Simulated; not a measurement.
# As4Ce4Se4, PBE: a self-consistent calculation at fixed positions

Program: an electronic-structure code (development build), plane waves with its own PAW datasets. The cell is a known structure type with other elements put in, at an estimated volume. It was generated, and needn't be a real material.

## Input

Lengths are in Å, energies in eV and positions fractional. Keys for the starting density, mixing and convergence are left out.

```yaml
crystal:
  lattice:
    - [17.990307, 0.0, 0.0]
    - [0.0, 4.111984, 0.0]
    - [0.0, 0.0, 4.125212]
  atoms:
    - { symbol: As, position: [0.50068, 0.75, 0.2341] }
    - { symbol: As, position: [0.99932, 0.25, 0.7341] }
    - { symbol: As, position: [0.00068, 0.75, 0.2659] }
    - { symbol: As, position: [0.49932, 0.25, 0.7659] }
    - { symbol: Ce, position: [0.36143, 0.25, 0.2639] }
    - { symbol: Ce, position: [0.13857, 0.75, 0.7639] }
    - { symbol: Ce, position: [0.86143, 0.25, 0.2361] }
    - { symbol: Ce, position: [0.63857, 0.75, 0.7361] }
    - { symbol: Se, position: [0.18658, 0.25, 0.2639] }
    - { symbol: Se, position: [0.31342, 0.75, 0.7639] }
    - { symbol: Se, position: [0.68658, 0.25, 0.2361] }
    - { symbol: Se, position: [0.81342, 0.75, 0.7361] }
kpoints:
  mp_grid: { grid: [1, 5, 4], shift: [0.0, 0.5, 0.5] }
magnetization:
  spin_polarized: false
scf:
  occupations: { method: fermi_dirac }
  lower_state_search: "off"
hamiltonian:
  pseudopotentials: { kind: paw }
  xc: pbe
basis:
  ecutwfc: 420
```

## Result

- Free energy: -67620.6181 eV per cell, -5635.0515 eV per atom (its zero depends on the PAW datasets)
- Energy extrapolated to zero smearing: -67620.1816 eV per cell
- Valence electrons: 172
- k-points at the start of the run: 6
- Spin: not polarised

Electrons near each atom are the smooth valence density's integral over a sphere (radii in Å: As 1.40, Ce 1.40, Se 1.40). The spheres may overlap, only waves up to 11 Å⁻¹ are summed, and the values aren't ionic charges.

| Atom | Electrons |
|---|---|
| As 1 | 13.87 |
| As 2 | 13.87 |
| As 3 | 13.87 |
| As 4 | 13.87 |
| Ce 5 | 9.26 |
| Ce 6 | 9.26 |
| Ce 7 | 9.26 |
| Ce 8 | 9.26 |
| Se 9 | 15.07 |
| Se 10 | 15.07 |
| Se 11 | 15.07 |
| Se 12 | 15.07 |

Long-wave Fourier components of the smooth valence density, as its integral over the cell times exp(-iG·r), in electrons:

| h k l | d, Å | Re | Im |
|---|---|---|---|
| 2 0 0 | 8.995 | 7.19 | 0.00 |
| 4 0 0 | 4.498 | 19.7 | 0.00 |
| 1 0 1 | 4.021 | -4.91 | 0.00 |
| 1 0 -1 | 4.021 | -4.91 | 0.00 |
| 2 0 1 | 3.750 | -11.3 | 0.00 |
| 2 0 -1 | 3.750 | 11.3 | 0.00 |
| 2 1 0 | 3.740 | -10.6 | 0.00 |
| 2 -1 0 | 3.740 | 10.6 | 0.00 |
| 3 0 1 | 3.399 | -2.12 | 0.00 |
| 3 0 -1 | 3.399 | -2.12 | 0.00 |
| 4 0 1 | 3.040 | 37.1 | 0.00 |
| 4 0 -1 | 3.040 | -37.1 | 0.00 |
| 4 1 0 | 3.035 | 38.6 | 0.00 |
| 4 -1 0 | 3.035 | -38.6 | 0.00 |

This state isn't known to be the ground state.
